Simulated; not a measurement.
# Se2Pd, revPBE with spin-orbit coupling: a self-consistent calculation at fixed positions

Program: an electronic-structure code (development build), plane waves with its own PAW datasets. The cell is a known structure type with other elements put in, at an estimated volume. It was generated, and needn't be a real material.

## Input

Lengths are in Å, energies in eV and positions fractional. Keys for the starting density, mixing and convergence are left out.

```yaml
crystal:
  lattice:
    - [3.698193, 0.0, 0.0]
    - [-1.849096, 3.20273, 0.0]
    - [0.0, 0.0, 4.99134]
  atoms:
    - { symbol: Se, position: [0.3333, 0.6667, 0.255] }
    - { symbol: Se, position: [0.6667, 0.3333, 0.745] }
    - { symbol: Pd, position: [0.0, 0.0, 0.0] }
kpoints:
  mp_grid: { grid: [6, 6, 4], shift: [0.0, 0.0, 0.0] }
magnetization:
  noncollinear: true
  spin_orbit: true
scf:
  occupations: { method: fermi_dirac }
hamiltonian:
  pseudopotentials: { kind: paw_fr }
  xc: revpbe
basis:
  ecutwfc: 420
```

## Result

- Free energy: -17928.1349 eV per cell, -5976.0450 eV per atom (its zero depends on the PAW datasets)
- Energy extrapolated to zero smearing: -17928.1176 eV per cell
- Valence electrons: 50
- k-points at the start of the run: 47
- Spin: spinor wavefunctions, with every site's spin moment under 0.01 μB

Electrons near each atom are the smooth valence density's integral over a sphere (radii in Å: Se 1.40, Pd 1.40). The spheres may overlap, only waves up to 11 Å⁻¹ are summed, and the values aren't ionic charges.

| Atom | Electrons |
|---|---|
| Se 1 | 15.04 |
| Se 2 | 15.04 |
| Pd 3 | 17.58 |

Long-wave Fourier components of the smooth valence density, as the integral over the cell of the density times exp(-iG·r), in electrons:

| h k l | d, Å | Re | Im |
|---|---|---|---|
| 0 0 1 | 4.991 | 14.3 | 0.00 |
| 0 1 0 | 3.203 | 0.91 | 0.00 |
| 1 0 0 | 3.203 | 0.91 | 0.00 |
| 1 -1 0 | 3.203 | 0.90 | 0.00 |
| 0 1 1 | 2.696 | 28.3 | 0.00 |
| 0 1 -1 | 2.696 | -6.55 | 0.00 |
| 1 0 1 | 2.696 | -6.55 | 0.00 |
| 1 0 -1 | 2.696 | 28.3 | 0.00 |
| 1 -1 1 | 2.696 | 28.3 | 0.00 |
| 1 -1 -1 | 2.696 | -6.54 | 0.00 |
| 0 0 2 | 2.496 | -9.16 | 0.00 |
| 0 1 2 | 1.969 | 14.0 | 0.00 |
| 0 1 -2 | 1.969 | 15.7 | 0.00 |
| 1 0 2 | 1.969 | 15.7 | 0.00 |

This state isn't known to be the ground state.
